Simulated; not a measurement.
# MnZn15S16, r2SCAN: a self-consistent calculation at fixed positions

Program: an electronic-structure code (development build), plane waves with its own PAW datasets. The cell is a crystal's, with a point defect. It was generated, and needn't be a real material.

## Input

Lengths are in Å, energies in eV and positions fractional. Keys for the starting density, mixing and convergence are left out.

```yaml
crystal:
  lattice:
    - [-5.37503278, 5.37503278, 5.37503278]
    - [5.37503278, -5.37503278, 5.37503278]
    - [5.37503278, 5.37503278, -5.37503278]
  atoms:
    - { symbol: Mn, position: [0.0, 0.0, 0.0] }
    - { symbol: Zn, position: [0.0, 0.25, 0.75] }
    - { symbol: Zn, position: [0.0, 0.5, 0.5] }
    - { symbol: Zn, position: [0.0, 0.75, 0.25] }
    - { symbol: Zn, position: [0.25, 0.0, 0.75] }
    - { symbol: Zn, position: [0.25, 0.25, 0.5] }
    - { symbol: Zn, position: [0.25, 0.5, 0.25] }
    - { symbol: Zn, position: [0.25, 0.75, 0.0] }
    - { symbol: Zn, position: [0.5, 0.0, 0.5] }
    - { symbol: Zn, position: [0.5, 0.25, 0.25] }
    - { symbol: Zn, position: [0.5, 0.5, 0.0] }
    - { symbol: Zn, position: [0.5, 0.75, 0.75] }
    - { symbol: Zn, position: [0.75, 0.0, 0.25] }
    - { symbol: Zn, position: [0.75, 0.25, 0.0] }
    - { symbol: Zn, position: [0.75, 0.5, 0.75] }
    - { symbol: Zn, position: [0.75, 0.75, 0.5] }
    - { symbol: S, position: [0.25, 0.25, 0.25] }
    - { symbol: S, position: [0.25, 0.5, 0.0] }
    - { symbol: S, position: [0.25, 0.75, 0.75] }
    - { symbol: S, position: [0.25, 0.0, 0.5] }
    - { symbol: S, position: [0.5, 0.25, 0.0] }
    - { symbol: S, position: [0.5, 0.5, 0.75] }
    - { symbol: S, position: [0.5, 0.75, 0.5] }
    - { symbol: S, position: [0.5, 0.0, 0.25] }
    - { symbol: S, position: [0.75, 0.25, 0.75] }
    - { symbol: S, position: [0.75, 0.5, 0.5] }
    - { symbol: S, position: [0.75, 0.75, 0.25] }
    - { symbol: S, position: [0.75, 0.0, 0.0] }
    - { symbol: S, position: [0.0, 0.25, 0.5] }
    - { symbol: S, position: [0.0, 0.5, 0.25] }
    - { symbol: S, position: [0.0, 0.75, 0.0] }
    - { symbol: S, position: [0.0, 0.0, 0.75] }
kpoints:
  mp_grid: { grid: [3, 3, 3], shift: [0.0, 0.0, 0.0] }
magnetization:
  spin_polarized: true
  initial_magnetization: 4.0
scf:
  occupations: { method: fermi_dirac, width: 0.0141 }
hamiltonian:
  pseudopotentials: { kind: paw }
  xc: r2scan
basis:
  ecutwfc: 500
total_charge: 1
```

## Result

- Free energy: -68319.5181 eV per cell, -2134.9849 eV per atom (its zero depends on the PAW datasets)
- Energy extrapolated to zero smearing: -68319.5148 eV per cell
- Valence electrons: 290
- k-points at the start of the run: 4
- Spin: collinear

Electrons near each atom are the smooth valence density's integral over a sphere (radii in Å: Mn 1.40, Zn 1.40, S 1.32). The spheres may overlap, only waves up to 11 Å⁻¹ are summed, and the values aren't ionic charges. The spin moments are the program's own, from other spheres that don't overlap.

| Atom | Electrons | Spin moment, μB |
|---|---|---|
| Mn 1 | 14.34 | -3.86 |
| Zn 2 | 11.49 | 0.00 |
| Zn 3 | 11.50 | 0.00 |
| Zn 4 | 11.49 | 0.00 |
| Zn 5 | 11.49 | 0.00 |
| Zn 6 | 11.49 | 0.00 |
| Zn 7 | 11.49 | 0.00 |
| Zn 8 | 11.49 | 0.00 |
| Zn 9 | 11.50 | 0.00 |
| Zn 10 | 11.49 | 0.00 |
| Zn 11 | 11.50 | 0.00 |
| Zn 12 | 11.49 | 0.00 |
| Zn 13 | 11.49 | 0.00 |
| Zn 14 | 11.49 | 0.00 |
| Zn 15 | 11.49 | 0.00 |
| Zn 16 | 11.49 | 0.00 |
| S 17 | 5.49 | 0.02 |
| S 18 | 5.47 | 0.02 |
| S 19 | 5.47 | 0.02 |
| S 20 | 5.47 | 0.02 |
| S 21 | 5.47 | 0.02 |
| S 22 | 5.47 | 0.02 |
| S 23 | 5.47 | 0.02 |
| S 24 | 5.47 | 0.02 |
| S 25 | 5.47 | 0.02 |
| S 26 | 5.47 | 0.02 |
| S 27 | 5.47 | 0.02 |
| S 28 | 5.49 | 0.02 |
| S 29 | 5.47 | 0.02 |
| S 30 | 5.47 | 0.02 |
| S 31 | 5.49 | 0.02 |
| S 32 | 5.49 | 0.02 |

Long-wave Fourier components of the smooth valence density, as its integral over the cell times exp(-iG·r), in electrons:

| h k l | d, Å | Re | Im |
|---|---|---|---|
| 0 0 1 | 7.601 | 2.71 | 0.00 |
| 0 1 0 | 7.601 | 2.71 | 0.00 |
| 0 1 -1 | 7.601 | 2.71 | 0.00 |
| 1 0 0 | 7.601 | 2.71 | 0.00 |
| 1 0 -1 | 7.601 | 2.71 | 0.00 |
| 1 -1 0 | 7.601 | 2.71 | 0.00 |
| 1 1 -1 | 5.375 | 2.55 | 0.00 |
| 1 -1 1 | 5.375 | 2.55 | 0.00 |
| 1 -1 -1 | 5.375 | 2.55 | 0.00 |
| 0 1 1 | 4.389 | 2.37 | -0.05 |
| 0 1 -2 | 4.389 | 2.37 | -0.05 |
| 0 2 -1 | 4.389 | 2.37 | 0.05 |
| 1 0 1 | 4.389 | 2.37 | -0.05 |
| 1 0 -2 | 4.389 | 2.37 | -0.05 |

This state isn't known to be the ground state.
